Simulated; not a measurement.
# Mn2Sb2, PBE with spin-orbit coupling: a self-consistent calculation at fixed positions

Program: an electronic-structure code (development build), plane waves with its own PAW datasets. The cell matches entry 1538185 of the Crystallography Open Database, at 0.973 times its volume per atom.

## Input

Lengths are in Å, energies in eV and positions fractional. Keys for the starting density, mixing and convergence are left out.

```yaml
crystal:
  lattice:
    - [4.110662, 0.0, 0.0]
    - [-2.055331, 3.559938, 0.0]
    - [0.0, 0.0, 5.717674]
  atoms:
    - { symbol: Mn, position: [0.0, 0.0, 0.0] }
    - { symbol: Mn, position: [0.0, 0.0, 0.5] }
    - { symbol: Sb, position: [0.3333, 0.6667, 0.25] }
    - { symbol: Sb, position: [0.6666, 0.3333, 0.75] }
kpoints:
  mp_grid: { grid: [5, 5, 3], shift: [0.0, 0.0, 0.0] }
magnetization:
  noncollinear: true
  spin_orbit: true
scf:
  occupations: { method: fermi_dirac }
hamiltonian:
  pseudopotentials: { kind: paw_fr }
  xc: pbe
basis:
  ecutwfc: 420
```

## Result

- Free energy: -20770.1531 eV per cell, -5192.5383 eV per atom (its zero depends on the PAW datasets)
- Energy extrapolated to zero smearing: -20769.9936 eV per cell
- Valence electrons: 60
- k-points at the start of the run: 18
- Spin: spinor wavefunctions, with every site's spin moment under 0.01 μB

Electrons near each atom are the smooth valence density's integral over a sphere (radii in Å: Mn 1.40, Sb 1.40). The spheres may overlap, only waves up to 11 Å⁻¹ are summed, and the values aren't ionic charges.

| Atom | Electrons |
|---|---|
| Mn 1 | 14.37 |
| Mn 2 | 14.37 |
| Sb 3 | 13.11 |
| Sb 4 | 13.11 |

Long-wave Fourier components of the smooth valence density, as its integral over the cell times exp(-iG·r), in electrons:

| h k l | d, Å | Re | Im |
|---|---|---|---|
| 0 1 0 | 3.560 | 12.8 | 0.00 |
| 1 0 0 | 3.560 | 12.8 | 0.00 |
| 1 -1 0 | 3.560 | 12.8 | 0.00 |
| 0 1 1 | 3.022 | 15.4 | 0.00 |
| 0 1 -1 | 3.022 | -15.4 | 0.00 |
| 1 0 1 | 3.022 | -15.4 | 0.00 |
| 1 0 -1 | 3.022 | 15.4 | 0.00 |
| 1 -1 1 | 3.022 | 15.4 | 0.00 |
| 1 -1 -1 | 3.022 | -15.4 | 0.00 |
| 0 0 2 | 2.859 | 3.11 | 0.00 |
| 0 1 2 | 2.229 | 23.2 | 0.00 |
| 0 1 -2 | 2.229 | 23.2 | 0.00 |
| 1 0 2 | 2.229 | 23.2 | 0.00 |
| 1 0 -2 | 2.229 | 23.2 | 0.00 |

A later search on this cell and these settings reached a state 424 meV per atom lower, so the state above isn't the ground state.
